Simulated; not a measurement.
# Hf2Hg4, PBEsol: a self-consistent calculation at fixed positions

Program: an electronic-structure code (development build), plane waves with its own PAW datasets. The cell is a known structure type with other elements put in, at an estimated volume. It was generated, and needn't be a real material.

## Input

Lengths are in Å, energies in eV and positions fractional. Keys for the starting density, mixing and convergence are left out.

```yaml
crystal:
  lattice:
    - [0.0, 4.113381, 4.113381]
    - [4.113381, 0.0, 4.113381]
    - [4.113381, 4.113381, 0.0]
  atoms:
    - { symbol: Hf, position: [0.0, 0.0, 0.0] }
    - { symbol: Hf, position: [0.25, 0.25, 0.25] }
    - { symbol: Hg, position: [0.625, 0.625, 0.625] }
    - { symbol: Hg, position: [0.125, 0.625, 0.625] }
    - { symbol: Hg, position: [0.625, 0.625, 0.125] }
    - { symbol: Hg, position: [0.625, 0.125, 0.625] }
kpoints:
  mp_grid: { grid: [4, 4, 4], shift: [0.0, 0.0, 0.0] }
magnetization:
  spin_polarized: false
scf:
  occupations: { method: gaussian, width: 0.2853 }
  lower_state_search: "off"
hamiltonian:
  pseudopotentials: { kind: paw }
  xc: pbesol
basis:
  ecutwfc: 420
```

## Result

- Free energy: -85866.7665 eV per cell, -14311.1277 eV per atom (its zero depends on the PAW datasets)
- Energy extrapolated to zero smearing: -85866.6368 eV per cell
- Valence electrons: 132
- k-points at the start of the run: 8
- Spin: not polarised

Electrons near each atom are the smooth valence density's integral over a sphere (radii in Å: Hf 1.40, Hg 1.40). The spheres may overlap, only waves up to 11 Å⁻¹ are summed, and the values aren't ionic charges.

| Atom | Electrons |
|---|---|
| Hf 1 | 23.61 |
| Hf 2 | 23.61 |
| Hg 3 | 18.65 |
| Hg 4 | 18.65 |
| Hg 5 | 18.65 |
| Hg 6 | 18.65 |

Long-wave Fourier components of the smooth valence density, as its integral over the cell times exp(-iG·r), in electrons:

| h k l | d, Å | Re | Im |
|---|---|---|---|
| 0 0 1 | 4.750 | -1.50 | 1.50 |
| 0 1 0 | 4.750 | -1.50 | 1.50 |
| 1 0 0 | 4.750 | -1.50 | 1.50 |
| 1 1 1 | 4.750 | -1.50 | -1.50 |
| 0 1 -1 | 2.909 | 33.7 | 0.00 |
| 1 0 -1 | 2.909 | 33.7 | 0.00 |
| 1 1 2 | 2.909 | 33.7 | 0.00 |
| 1 2 1 | 2.909 | 33.7 | 0.00 |
| 1 -1 0 | 2.909 | 33.7 | 0.00 |
| 2 1 1 | 2.909 | 33.7 | 0.00 |
| 0 1 2 | 2.481 | 29.6 | 29.6 |
| 0 2 1 | 2.481 | 29.6 | 29.6 |
| 1 0 2 | 2.481 | 29.6 | 29.6 |
| 1 1 -1 | 2.481 | 29.6 | -29.6 |

This state isn't known to be the ground state.
